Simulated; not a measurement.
# S4Tl3Nb, a composed functional: a self-consistent calculation at fixed positions

Program: an electronic-structure code (development build), plane waves with its own PAW datasets. The cell is a known structure type with other elements put in, at an estimated volume. It was generated, and needn't be a real material.

## Input

Lengths are in Å, energies in eV and positions fractional. Keys for the starting density, mixing and convergence are left out.

```yaml
crystal:
  lattice:
    - [-3.8929482, 3.8929482, 3.8929482]
    - [3.8929482, -3.8929482, 3.8929482]
    - [3.8929482, 3.8929482, -3.8929482]
  atoms:
    - { symbol: S, position: [0.36, 0.36, 0.36] }
    - { symbol: S, position: [0.64, 0.0, 0.0] }
    - { symbol: S, position: [0.0, 0.0, 0.64] }
    - { symbol: S, position: [0.0, 0.64, 0.0] }
    - { symbol: Tl, position: [0.0, 0.5, 0.5] }
    - { symbol: Tl, position: [0.5, 0.0, 0.5] }
    - { symbol: Tl, position: [0.5, 0.5, 0.0] }
    - { symbol: Nb, position: [0.0, 0.0, 0.0] }
kpoints:
  mp_grid: { grid: [3, 3, 3], shift: [0.0, 0.0, 0.0] }
magnetization:
  spin_polarized: false
scf:
  occupations: { method: fermi_dirac }
  lower_state_search: "off"
hamiltonian:
  pseudopotentials: { kind: paw }
  xc: { exchange: pbe, correlation: none }
basis:
  ecutwfc: 420
```

## Result

- Free energy: -41967.1018 eV per cell, -5245.8877 eV per atom (its zero depends on the PAW datasets)
- Energy extrapolated to zero smearing: -41967.1017 eV per cell
- Valence electrons: 76
- k-points at the start of the run: 4
- Spin: not polarised

Electrons near each atom are the smooth valence density's integral over a sphere (radii in Å: S 1.32, Tl 1.40, Nb 1.40). The spheres may overlap, only waves up to 11 Å⁻¹ are summed, and the values aren't ionic charges.

| Atom | Electrons |
|---|---|
| S 1 | 5.24 |
| S 2 | 5.24 |
| S 3 | 5.24 |
| S 4 | 5.24 |
| Tl 5 | 11.14 |
| Tl 6 | 11.14 |
| Tl 7 | 11.14 |
| Nb 8 | 11.19 |

Long-wave Fourier components of the smooth valence density, as its integral over the cell times exp(-iG·r), in electrons:

| h k l | d, Å | Re | Im |
|---|---|---|---|
| 1 0 -1 | 5.505 | 3.33 | 0.00 |
| 1 -1 0 | 5.505 | 3.33 | 0.00 |
| 0 0 1 | 5.505 | 3.33 | 0.00 |
| 0 1 0 | 5.505 | 3.33 | 0.00 |
| 0 1 -1 | 5.505 | 3.33 | 0.00 |
| 1 0 0 | 5.505 | 3.33 | 0.00 |
| 1 -1 -1 | 3.893 | 24.9 | 0.00 |
| 1 1 -1 | 3.893 | 24.9 | 0.00 |
| 1 -1 1 | 3.893 | 24.9 | 0.00 |
| 1 0 -2 | 3.179 | -1.64 | 7.40 |
| 1 -2 0 | 3.179 | -1.64 | 7.40 |
| 2 -1 -1 | 3.179 | -1.64 | -7.40 |
| 0 1 1 | 3.179 | -1.64 | 7.40 |
| 0 1 -2 | 3.179 | -1.64 | 7.40 |

This state isn't known to be the ground state.
